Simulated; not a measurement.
# Ag2La2Sb4, PBEsol: a self-consistent calculation at fixed positions

Program: an electronic-structure code (development build), plane waves with its own PAW datasets. The cell is strained, with displaced atoms. It was generated, and needn't be a real material.

## Input

Lengths are in Å, energies in eV and positions fractional. Keys for the starting density, mixing and convergence are left out.

```yaml
crystal:
  lattice:
    - [4.397305, -0.015106, 0.029287]
    - [-0.015106, 4.468424, 0.08776]
    - [0.072476, 0.217176, 10.934352]
  atoms:
    - { symbol: Ag, position: [0.738126, 0.273399, 0.002121] }
    - { symbol: Ag, position: [0.249059, 0.690619, 0.982136] }
    - { symbol: La, position: [0.222352, 0.315929, 0.749024] }
    - { symbol: La, position: [0.710561, 0.728358, 0.235169] }
    - { symbol: Sb, position: [0.240373, 0.219126, 0.298406] }
    - { symbol: Sb, position: [0.740618, 0.774357, 0.667955] }
    - { symbol: Sb, position: [0.767376, 0.305538, 0.50422] }
    - { symbol: Sb, position: [0.246937, 0.808394, 0.507674] }
kpoints:
  mp_grid: { grid: [4, 4, 2], shift: [0.0, 0.0, 0.0] }
magnetization:
  spin_polarized: false
scf:
  occupations: { method: fermi_dirac, width: 0.0271 }
  lower_state_search: "off"
hamiltonian:
  pseudopotentials: { kind: paw }
  xc: pbesol
basis:
  ecutwfc: 420
```

## Result

- Free energy: -52999.6711 eV per cell, -6624.9589 eV per atom (its zero depends on the PAW datasets)
- Energy extrapolated to zero smearing: -52999.6634 eV per cell
- Valence electrons: 120
- k-points at the start of the run: 20
- Spin: not polarised

Electrons near each atom are the smooth valence density's integral over a sphere (radii in Å: Ag 1.40, La 1.40, Sb 1.40). The spheres may overlap, only waves up to 11 Å⁻¹ are summed, and the values aren't ionic charges.

| Atom | Electrons |
|---|---|
| Ag 1 | 17.93 |
| Ag 2 | 17.94 |
| La 3 | 8.25 |
| La 4 | 8.21 |
| Sb 5 | 13.24 |
| Sb 6 | 13.35 |
| Sb 7 | 13.22 |
| Sb 8 | 13.25 |

Long-wave Fourier components of the smooth valence density, as its integral over the cell times exp(-iG·r), in electrons:

| h k l | d, Å | Re | Im |
|---|---|---|---|
| 0 0 1 | 10.927 | -2.34 | 1.71 |
| 0 0 2 | 5.464 | 25.5 | -3.70 |
| 0 1 0 | 4.466 | -7.45 | -0.46 |
| 1 0 0 | 4.397 | -0.07 | -0.28 |
| 0 1 1 | 4.192 | -19.7 | -5.15 |
| 1 0 1 | 4.098 | -8.61 | 0.02 |
| 0 1 -1 | 4.078 | 1.00 | 0.32 |
| 1 0 -1 | 4.060 | 3.72 | -2.79 |
| 0 0 3 | 3.642 | 24.6 | 12.4 |
| 0 1 2 | 3.527 | 5.39 | 0.10 |
| 1 0 2 | 3.448 | 18.3 | 4.42 |
| 1 0 -2 | 3.403 | -17.2 | 2.47 |
| 0 1 -2 | 3.393 | -18.1 | 2.69 |
| 1 -1 0 | 3.144 | -16.4 | -0.30 |

This state isn't known to be the ground state.
